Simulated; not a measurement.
# SrRhO3, a composed functional: a self-consistent calculation at fixed positions

Program: an electronic-structure code (development build), plane waves with its own PAW datasets. The cell is a known structure type with other elements put in, at an estimated volume. It was generated, and needn't be a real material.

## Input

Lengths are in Å, energies in eV and positions fractional. Keys for the starting density, mixing and convergence are left out.

```yaml
crystal:
  lattice:
    - [3.882281, 0.0, 0.0]
    - [0.0, 3.882281, 0.0]
    - [0.0, 0.0, 3.882281]
  atoms:
    - { symbol: Sr, position: [0.5, 0.5, 0.5] }
    - { symbol: Rh, position: [0.0, 0.0, 0.0], spin: 1.0 }
    - { symbol: O, position: [0.5, 0.0, 0.0] }
    - { symbol: O, position: [0.0, 0.5, 0.0] }
    - { symbol: O, position: [0.0, 0.0, 0.5] }
kpoints:
  mp_grid: { grid: [5, 5, 5], shift: [0, 0, 0] }
magnetization:
  spin_polarized: true
scf:
  occupations: { method: gaussian, width: 0.0769 }
hamiltonian:
  pseudopotentials: { kind: paw }
  xc:
    exchange: hjs_pbesol
    correlation: pbesol
    exx: { coeff: 0.296, omega: 0.188 }
basis:
  ecutwfc: 420
```

## Result

- Free energy: -11563.5211 eV per cell, -2312.7042 eV per atom (its zero depends on the PAW datasets)
- Energy extrapolated to zero smearing: -11563.5208 eV per cell
- Valence electrons: 45
- k-points at the start of the run: 10
- Spin: collinear
- Total spin moment of the cell: about 1.0 μB

Electrons near each atom are the smooth valence density's integral over a sphere (radii in Å: Sr 1.40, Rh 1.40, O 0.95). The spheres may overlap, only waves up to 11 Å⁻¹ are summed, and the values aren't ionic charges. The spin moments are the program's own, from other spheres that don't overlap.

| Atom | Electrons | Spin moment, μB |
|---|---|---|
| Sr 1 | 8.03 | 0.00 |
| Rh 2 | 17.15 | 0.50 |
| O 3 | 5.77 | 0.14 |
| O 4 | 5.77 | 0.12 |
| O 5 | 5.77 | 0.12 |

Long-wave Fourier components of the smooth valence density, as the integral over the cell of the density times exp(-iG·r), in electrons:

| h k l | d, Å | Re | Im |
|---|---|---|---|
| 0 0 1 | 3.882 | 11.5 | 0.00 |
| 0 1 0 | 3.882 | 11.5 | 0.00 |
| 1 0 0 | 3.882 | 11.5 | 0.00 |
| 0 1 1 | 2.745 | 9.51 | 0.00 |
| 0 1 -1 | 2.745 | 9.51 | 0.00 |
| 1 0 1 | 2.745 | 9.52 | 0.00 |
| 1 0 -1 | 2.745 | 9.52 | 0.00 |
| 1 1 0 | 2.745 | 9.57 | 0.00 |
| 1 -1 0 | 2.745 | 9.51 | 0.00 |
| 1 1 1 | 2.241 | -5.66 | 0.00 |
| 1 1 -1 | 2.241 | -5.66 | 0.00 |
| 1 -1 1 | 2.241 | -5.66 | 0.00 |
| 1 -1 -1 | 2.241 | -5.66 | 0.00 |
| 0 0 2 | 1.941 | 17.2 | 0.00 |

This state isn't known to be the ground state.
